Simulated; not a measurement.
# GeS4SrLi2, a composed functional: a self-consistent calculation at fixed positions

Program: an electronic-structure code (development build), plane waves with its own PAW datasets. The cell is strained, with displaced atoms. It was generated, and needn't be a real material.

## Input

Lengths are in Å, energies in eV and positions fractional. Keys for the starting density, mixing and convergence are left out.

```yaml
crystal:
  lattice:
    - [-3.361559, 3.359469, 3.981393]
    - [3.356672, -3.358206, 3.976202]
    - [3.357854, 3.354501, -3.980327]
  atoms:
    - { symbol: Ge, position: [0.466815, 0.512257, 0.997672] }
    - { symbol: S, position: [0.137846, 0.529647, 0.98838] }
    - { symbol: S, position: [0.489919, 0.49052, 0.640315] }
    - { symbol: S, position: [0.537427, 0.170662, 0.02179] }
    - { symbol: S, position: [0.865739, 0.827877, 0.384698] }
    - { symbol: Sr, position: [0.019639, 0.972355, 0.003831] }
    - { symbol: Li, position: [0.745107, 0.237024, 0.481369] }
    - { symbol: Li, position: [0.237864, 0.739709, 0.491747] }
kpoints:
  mp_grid: { grid: [4, 4, 4], shift: [0.5, 0.5, 0.0] }
magnetization:
  spin_polarized: false
scf:
  occupations: { method: fermi_dirac }
  lower_state_search: "off"
hamiltonian:
  pseudopotentials: { kind: paw }
  xc:
    exchange: { pbe: { weight: 1.0, kappa: 0.856, mu: 0.1301 } }
    correlation: { pbe: { weight: 1.0, beta: 0.0876 } }
basis:
  ecutwfc: 420
```

## Result

- Free energy: -11672.1421 eV per cell, -1459.0178 eV per atom (its zero depends on the PAW datasets)
- Energy extrapolated to zero smearing: -11672.1421 eV per cell
- Valence electrons: 54
- k-points at the start of the run: 32
- Spin: not polarised

Electrons near each atom are the smooth valence density's integral over a sphere (radii in Å: Ge 1.40, S 1.32, Sr 1.40, Li 1.40). The spheres may overlap, only waves up to 11 Å⁻¹ are summed, and the values aren't ionic charges.

| Atom | Electrons |
|---|---|
| Ge 1 | 13.48 |
| S 2 | 5.53 |
| S 3 | 5.34 |
| S 4 | 5.32 |
| S 5 | 5.33 |
| Sr 6 | 7.95 |
| Li 7 | 2.67 |
| Li 8 | 2.70 |

Long-wave Fourier components of the smooth valence density, as its integral over the cell times exp(-iG·r), in electrons:

| h k l | d, Å | Re | Im |
|---|---|---|---|
| 1 0 -1 | 5.135 | -8.63 | -3.05 |
| 1 0 0 | 5.132 | -7.47 | -2.59 |
| 0 1 -1 | 5.131 | -7.98 | 2.05 |
| 0 1 0 | 5.129 | -9.51 | 2.77 |
| 1 -1 0 | 4.750 | 15.5 | -0.25 |
| 0 0 1 | 4.745 | 16.6 | -0.17 |
| 1 1 -1 | 3.979 | 5.97 | 1.70 |
| 1 -1 -1 | 3.357 | 10.7 | 0.54 |
| 1 -1 1 | 3.357 | 8.60 | 2.26 |
| 2 0 -1 | 3.052 | 16.0 | -5.33 |
| 1 1 -2 | 3.050 | 17.2 | 10.0 |
| 0 2 -1 | 3.049 | 17.1 | -8.34 |
| 1 1 0 | 3.048 | 17.6 | 9.94 |
| 2 -1 -1 | 2.812 | -2.99 | 0.24 |

This state isn't known to be the ground state.
